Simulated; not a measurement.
# Zn2Cr4Te8, r2SCAN: a self-consistent calculation at fixed positions

Program: an electronic-structure code (development build), plane waves with its own PAW datasets. The cell is a known structure type with other elements put in, then strained and with its atoms displaced. It was generated, and needn't be a real material.

## Input

Lengths are in Å, energies in eV and positions fractional. Keys for the starting density, mixing and convergence are left out.

```yaml
crystal:
  lattice:
    - [-0.082742, 5.713091, 5.848235]
    - [5.739281, 0.067457, 5.698036]
    - [5.549992, 5.373603, 0.256746]
  atoms:
    - { symbol: Zn, position: [0.043782, 0.995606, 0.018802] }
    - { symbol: Zn, position: [0.262651, 0.285768, 0.230242] }
    - { symbol: Cr, position: [0.646593, 0.590773, 0.688603] }
    - { symbol: Cr, position: [0.10699, 0.61483, 0.670888] }
    - { symbol: Cr, position: [0.668317, 0.596095, 0.09945] }
    - { symbol: Cr, position: [0.619016, 0.086844, 0.679842] }
    - { symbol: Te, position: [0.39003, 0.386478, 0.378657] }
    - { symbol: Te, position: [0.386804, 0.888748, 0.812535] }
    - { symbol: Te, position: [0.407635, 0.385536, 0.833073] }
    - { symbol: Te, position: [0.870876, 0.402958, 0.850295] }
    - { symbol: Te, position: [0.845932, 0.414461, 0.390077] }
    - { symbol: Te, position: [0.836075, 0.881791, 0.88412] }
    - { symbol: Te, position: [0.423376, 0.878002, 0.357191] }
    - { symbol: Te, position: [0.891472, 0.830176, 0.442492] }
kpoints:
  mp_grid: { grid: [3, 3, 3], shift: [0.5, 0.0, 0.0] }
magnetization:
  spin_polarized: false
scf:
  occupations: { method: fermi_dirac }
  lower_state_search: "off"
hamiltonian:
  pseudopotentials: { kind: paw }
  xc: r2scan
basis:
  ecutwfc: 500
```

## Result

- Free energy: -76135.4452 eV per cell, -5438.2461 eV per atom (its zero depends on the PAW datasets)
- Energy extrapolated to zero smearing: -76135.1239 eV per cell
- Valence electrons: 208
- k-points at the start of the run: 14
- Spin: not polarised

Electrons near each atom are the smooth valence density's integral over a sphere (radii in Å: Zn 1.40, Cr 1.40, Te 1.40). The spheres may overlap, only waves up to 11 Å⁻¹ are summed, and the values aren't ionic charges.

| Atom | Electrons |
|---|---|
| Zn 1 | 11.31 |
| Zn 2 | 11.40 |
| Cr 3 | 13.79 |
| Cr 4 | 13.31 |
| Cr 5 | 13.24 |
| Cr 6 | 13.44 |
| Te 7 | 14.17 |
| Te 8 | 14.28 |
| Te 9 | 14.30 |
| Te 10 | 14.55 |
| Te 11 | 14.13 |
| Te 12 | 14.30 |
| Te 13 | 14.07 |
| Te 14 | 14.26 |

Long-wave Fourier components of the smooth valence density, as its integral over the cell times exp(-iG·r), in electrons:

| h k l | d, Å | Re | Im |
|---|---|---|---|
| 1 0 0 | 6.702 | -13.6 | 18.4 |
| 1 1 1 | 6.568 | -4.28 | -12.6 |
| 0 1 0 | 6.459 | -18.1 | 12.3 |
| 0 0 1 | 6.174 | -5.43 | 25.6 |
| 0 1 1 | 5.680 | -3.08 | -1.31 |
| 1 1 0 | 5.633 | -14.0 | -0.11 |
| 1 0 1 | 5.494 | -8.65 | -0.69 |
| 2 1 1 | 4.086 | 16.9 | -21.1 |
| 1 -1 0 | 4.051 | 17.4 | -15.5 |
| 1 2 1 | 4.043 | 17.5 | -2.41 |
| 1 0 -1 | 3.957 | 21.3 | 3.89 |
| 1 1 2 | 3.854 | 19.4 | 1.22 |
| 0 1 -1 | 3.796 | 19.8 | -3.90 |
| 2 2 1 | 3.467 | 25.4 | -36.2 |

This state isn't known to be the ground state.
